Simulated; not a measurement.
# SrSi2ZnCd, PBE: a self-consistent calculation at fixed positions

Program: an electronic-structure code (development build), plane waves with its own PAW datasets. The cell is a crystal's, with a point defect. It was generated, and needn't be a real material.

## Input

Lengths are in Å, energies in eV and positions fractional. Keys for the starting density, mixing and convergence are left out.

```yaml
crystal:
  lattice:
    - [-0.016928, 4.308901, 0.023021]
    - [4.339491, -0.016928, 0.002454]
    - [2.158152, 2.116629, -5.544525]
  atoms:
    - { symbol: Sr, position: [0.001917, 0.035179, 0.980215] }
    - { symbol: Si, position: [0.379725, 0.420916, 0.160896] }
    - { symbol: Si, position: [0.607938, 0.656907, 0.796072] }
    - { symbol: Zn, position: [0.80017, 0.277774, 0.473911] }
    - { symbol: Cd, position: [0.275626, 0.809849, 0.474075] }
kpoints:
  mp_grid: { grid: [5, 5, 3], shift: [0.5, 0.0, 0.5] }
magnetization:
  spin_polarized: false
scf:
  occupations: { method: fermi_dirac }
  lower_state_search: "off"
hamiltonian:
  pseudopotentials: { kind: paw }
  xc: pbe
basis:
  ecutwfc: 420
```

## Result

- Free energy: -16389.4823 eV per cell, -3277.8965 eV per atom (its zero depends on the PAW datasets)
- Energy extrapolated to zero smearing: -16389.4515 eV per cell
- Valence electrons: 50
- k-points at the start of the run: 38
- Spin: not polarised

Electrons near each atom are the smooth valence density's integral over a sphere (radii in Å: Sr 1.40, Si 1.40, Zn 1.40, Cd 1.40). The spheres may overlap, only waves up to 11 Å⁻¹ are summed, and the values aren't ionic charges.

| Atom | Electrons |
|---|---|
| Sr 1 | 8.11 |
| Si 2 | 3.60 |
| Si 3 | 3.54 |
| Zn 4 | 11.17 |
| Cd 5 | 18.82 |

Long-wave Fourier components of the smooth valence density, as its integral over the cell times exp(-iG·r), in electrons:

| h k l | d, Å | Re | Im |
|---|---|---|---|
| 0 0 1 | 5.557 | -17.9 | -3.32 |
| 0 1 0 | 4.044 | 7.26 | 4.55 |
| 0 1 1 | 4.041 | -0.80 | -5.96 |
| 1 0 0 | 4.032 | 3.59 | -6.59 |
| 1 0 1 | 4.003 | 1.02 | 6.27 |
| 1 -1 0 | 3.070 | -15.0 | -0.08 |
| 1 1 1 | 3.046 | -13.9 | 7.05 |
| 1 0 -1 | 2.824 | 5.09 | 4.37 |
| 0 1 -1 | 2.819 | 0.61 | -5.02 |
| 0 1 2 | 2.816 | 6.07 | 4.94 |
| 1 0 2 | 2.794 | 6.05 | -3.56 |
| 0 0 2 | 2.779 | 22.7 | 7.40 |
| 1 -1 -1 | 2.695 | 24.6 | -1.29 |
| 1 1 0 | 2.680 | 21.6 | -11.0 |

This state isn't known to be the ground state.
